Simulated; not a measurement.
# Sr2Mg2F8, PBE: a self-consistent calculation at fixed positions

Program: an electronic-structure code (development build), plane waves with its own PAW datasets. The cell is a slab in vacuum. It was generated, and needn't be a real material.

## Input

Lengths are in Å, energies in eV and positions fractional. Keys for the starting density, mixing and convergence are left out.

```yaml
crystal:
  lattice:
    - [9.641834, 0.0, 0.0]
    - [0.877177, 3.963207, 0.0]
    - [0.0, 0.0, 16.97618]
  atoms:
    - { symbol: Sr, position: [0.118489, 0.448583, 0.1392] }
    - { symbol: Sr, position: [0.533469, 0.675024, 0.099632] }
    - { symbol: Mg, position: [0.792921, 0.122361, 0.239851] }
    - { symbol: Mg, position: [0.785453, 0.092004, 0.021152] }
    - { symbol: F, position: [0.025494, 0.938101, 0.196542] }
    - { symbol: F, position: [0.429836, 0.24754, 0.166939] }
    - { symbol: F, position: [0.720143, 0.103876, 0.136642] }
    - { symbol: F, position: [0.004807, 0.977024, 0.052862] }
    - { symbol: F, position: [0.266486, 0.884641, 0.101027] }
    - { symbol: F, position: [0.574334, 0.193822, 0.017152] }
    - { symbol: F, position: [0.80932, 0.579624, 0.24634] }
    - { symbol: F, position: [0.789103, 0.601639, 0.02445] }
kpoints:
  mp_grid: { grid: [2, 5, 1], shift: [0.5, 0.5, 0.0] }
magnetization:
  spin_polarized: false
scf:
  occupations: { method: fermi_dirac }
  lower_state_search: "off"
hamiltonian:
  pseudopotentials: { kind: paw }
  xc: pbe
basis:
  ecutwfc: 420
```

## Result

- Free energy: -17420.3774 eV per cell, -1451.6981 eV per atom (its zero depends on the PAW datasets)
- Energy extrapolated to zero smearing: -17420.3774 eV per cell
- Valence electrons: 96
- k-points at the start of the run: 5
- Spin: not polarised

Electrons near each atom are the smooth valence density's integral over a sphere (radii in Å: Sr 1.40, Mg 1.40, F 0.96). The spheres may overlap, only waves up to 11 Å⁻¹ are summed, and the values aren't ionic charges.

| Atom | Electrons |
|---|---|
| Sr 1 | 8.01 |
| Sr 2 | 8.02 |
| Mg 3 | 9.28 |
| Mg 4 | 9.37 |
| F 5 | 6.71 |
| F 6 | 6.67 |
| F 7 | 6.76 |
| F 8 | 6.68 |
| F 9 | 6.69 |
| F 10 | 6.73 |
| F 11 | 6.71 |
| F 12 | 6.73 |

Long-wave Fourier components of the smooth valence density, as the integral over the cell of the density times exp(-iG·r), in electrons:

| h k l | d, Å | Re | Im |
|---|---|---|---|
| 0 0 1 | 16.976 | 61.1 | -57.2 |
| 1 0 0 | 9.414 | 5.87 | 25.5 |
| 0 0 2 | 8.488 | 5.11 | -52.6 |
| 1 0 1 | 8.233 | 10.8 | 7.20 |
| 1 0 -1 | 8.233 | -12.3 | 20.4 |
| 1 0 2 | 6.304 | -7.96 | 3.92 |
| 1 0 -2 | 6.304 | -6.97 | 3.18 |
| 0 0 3 | 5.659 | -7.40 | -16.4 |
| 1 0 3 | 4.850 | -10.1 | 25.9 |
| 1 0 -3 | 4.850 | 10.1 | 9.73 |
| 2 0 0 | 4.707 | -9.57 | 1.97 |
| 2 0 1 | 4.536 | 0.54 | 1.93 |
| 2 0 -1 | 4.536 | -6.75 | -9.69 |
| 0 0 4 | 4.244 | 9.19 | -5.47 |

This state isn't known to be the ground state.
